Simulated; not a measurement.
# O2Nd2Se, r2SCAN: a self-consistent calculation at fixed positions

Program: an electronic-structure code (development build), plane waves with its own PAW datasets. The cell is a known structure type with other elements put in, at an estimated volume. It was generated, and needn't be a real material.

## Input

Lengths are in Å, energies in eV and positions fractional. Keys for the starting density, mixing and convergence are left out.

```yaml
crystal:
  lattice:
    - [3.959726, 0.0, 0.0]
    - [-1.979863, 3.429225, 0.0]
    - [0.0, 0.0, 7.037433]
  atoms:
    - { symbol: O, position: [0.3333, 0.6667, 0.62] }
    - { symbol: O, position: [0.6667, 0.3333, 0.38] }
    - { symbol: Nd, position: [0.3333, 0.6667, 0.29] }
    - { symbol: Nd, position: [0.6667, 0.3333, 0.71] }
    - { symbol: Se, position: [0.0, 0.0, 0.0] }
kpoints:
  mp_grid: { grid: [5, 5, 3], shift: [0.0, 0.0, 0.0] }
magnetization:
  spin_polarized: false
scf:
  occupations: { method: fermi_dirac }
  lower_state_search: standard
hamiltonian:
  pseudopotentials: { kind: paw }
  xc: r2scan
basis:
  ecutwfc: 500
```

## Result

- Free energy: -21311.3268 eV per cell, -4262.2654 eV per atom (its zero depends on the PAW datasets)
- Energy extrapolated to zero smearing: -21310.9963 eV per cell
- Valence electrons: 56
- k-points at the start of the run: 24
- Spin: not polarised

Electrons near each atom are the smooth valence density's integral over a sphere (radii in Å: O 0.95, Nd 1.40, Se 1.40). The spheres may overlap, only waves up to 11 Å⁻¹ are summed, and the values aren't ionic charges.

| Atom | Electrons |
|---|---|
| O 1 | 5.71 |
| O 2 | 5.71 |
| Nd 3 | 11.54 |
| Nd 4 | 11.54 |
| Se 5 | 15.16 |

Long-wave Fourier components of the smooth valence density, as its integral over the cell times exp(-iG·r), in electrons:

| h k l | d, Å | Re | Im |
|---|---|---|---|
| 0 0 1 | 7.037 | 0.59 | 0.00 |
| 0 0 2 | 3.519 | -0.97 | 0.00 |
| 0 1 0 | 3.429 | -0.69 | 0.00 |
| 1 0 0 | 3.429 | -0.69 | 0.00 |
| 1 -1 0 | 3.429 | -0.70 | 0.00 |
| 0 1 1 | 3.083 | 22.1 | 0.00 |
| 0 1 -1 | 3.083 | 10.4 | 0.00 |
| 1 0 1 | 3.083 | 10.4 | 0.00 |
| 1 0 -1 | 3.083 | 22.1 | 0.00 |
| 1 -1 1 | 3.083 | 22.1 | 0.00 |
| 1 -1 -1 | 3.083 | 10.4 | 0.00 |
| 0 1 2 | 2.456 | 16.0 | 0.00 |
| 0 1 -2 | 2.456 | 10.8 | 0.00 |
| 1 0 2 | 2.456 | 10.8 | 0.00 |

This state isn't known to be the ground state.
